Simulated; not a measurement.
# Nb4Si4, a composed functional: a self-consistent calculation at fixed positions

Program: an electronic-structure code (development build), plane waves with its own PAW datasets. The cell is a known structure type with other elements put in, at an estimated volume. It was generated, and needn't be a real material.

## Input

Lengths are in Å, energies in eV and positions fractional. Keys for the starting density, mixing and convergence are left out.

```yaml
crystal:
  lattice:
    - [4.68416904, 0.0, 0.0]
    - [0.0, 4.68416904, 0.0]
    - [0.0, 0.0, 4.68416904]
  atoms:
    - { symbol: Nb, position: [0.138, 0.138, 0.138] }
    - { symbol: Nb, position: [0.362, 0.862, 0.638] }
    - { symbol: Nb, position: [0.638, 0.362, 0.862] }
    - { symbol: Nb, position: [0.862, 0.638, 0.362] }
    - { symbol: Si, position: [0.846, 0.846, 0.846] }
    - { symbol: Si, position: [0.654, 0.154, 0.346] }
    - { symbol: Si, position: [0.346, 0.654, 0.154] }
    - { symbol: Si, position: [0.154, 0.346, 0.654] }
kpoints:
  mp_grid: { grid: [4, 4, 4], shift: [0.5, 0.5, 0.5] }
magnetization:
  spin_polarized: false
scf:
  occupations: { method: methfessel_paxton, width: 0.0104 }
  lower_state_search: "off"
hamiltonian:
  pseudopotentials: { kind: paw }
  xc: { exchange: { slater: 0.87, rpbe: 0.13 }, correlation: pbe }
basis:
  ecutwfc: 420
```

## Result

- Free energy: -20077.4921 eV per cell, -2509.6865 eV per atom (its zero depends on the PAW datasets)
- Energy extrapolated to zero smearing: -20077.4919 eV per cell
- Valence electrons: 68
- k-points at the start of the run: 4
- Spin: not polarised

Electrons near each atom are the smooth valence density's integral over a sphere (radii in Å: Nb 1.40, Si 1.40). The spheres may overlap, only waves up to 11 Å⁻¹ are summed, and the values aren't ionic charges.

| Atom | Electrons |
|---|---|
| Nb 1 | 12.16 |
| Nb 2 | 12.16 |
| Nb 3 | 12.16 |
| Nb 4 | 12.16 |
| Si 5 | 4.25 |
| Si 6 | 4.25 |
| Si 7 | 4.25 |
| Si 8 | 4.25 |

Long-wave Fourier components of the smooth valence density, as its integral over the cell times exp(-iG·r), in electrons:

| h k l | d, Å | Re | Im |
|---|---|---|---|
| 0 1 1 | 3.312 | 0.00 | -12.4 |
| 0 1 -1 | 3.312 | 0.00 | -12.4 |
| 1 0 1 | 3.312 | 0.00 | -12.4 |
| 1 0 -1 | 3.312 | 0.00 | 12.4 |
| 1 1 0 | 3.312 | 0.00 | -12.4 |
| 1 -1 0 | 3.312 | 0.00 | -12.4 |
| 1 1 1 | 2.704 | 7.19 | 8.88 |
| 1 1 -1 | 2.704 | 7.19 | -8.88 |
| 1 -1 1 | 2.704 | 7.19 | -8.88 |
| 1 -1 -1 | 2.704 | 7.19 | 8.88 |
| 0 0 2 | 2.342 | -3.62 | 0.00 |
| 0 2 0 | 2.342 | -3.62 | 0.00 |
| 2 0 0 | 2.342 | -3.62 | 0.00 |
| 0 1 2 | 2.095 | 0.00 | -9.93 |

This state isn't known to be the ground state.
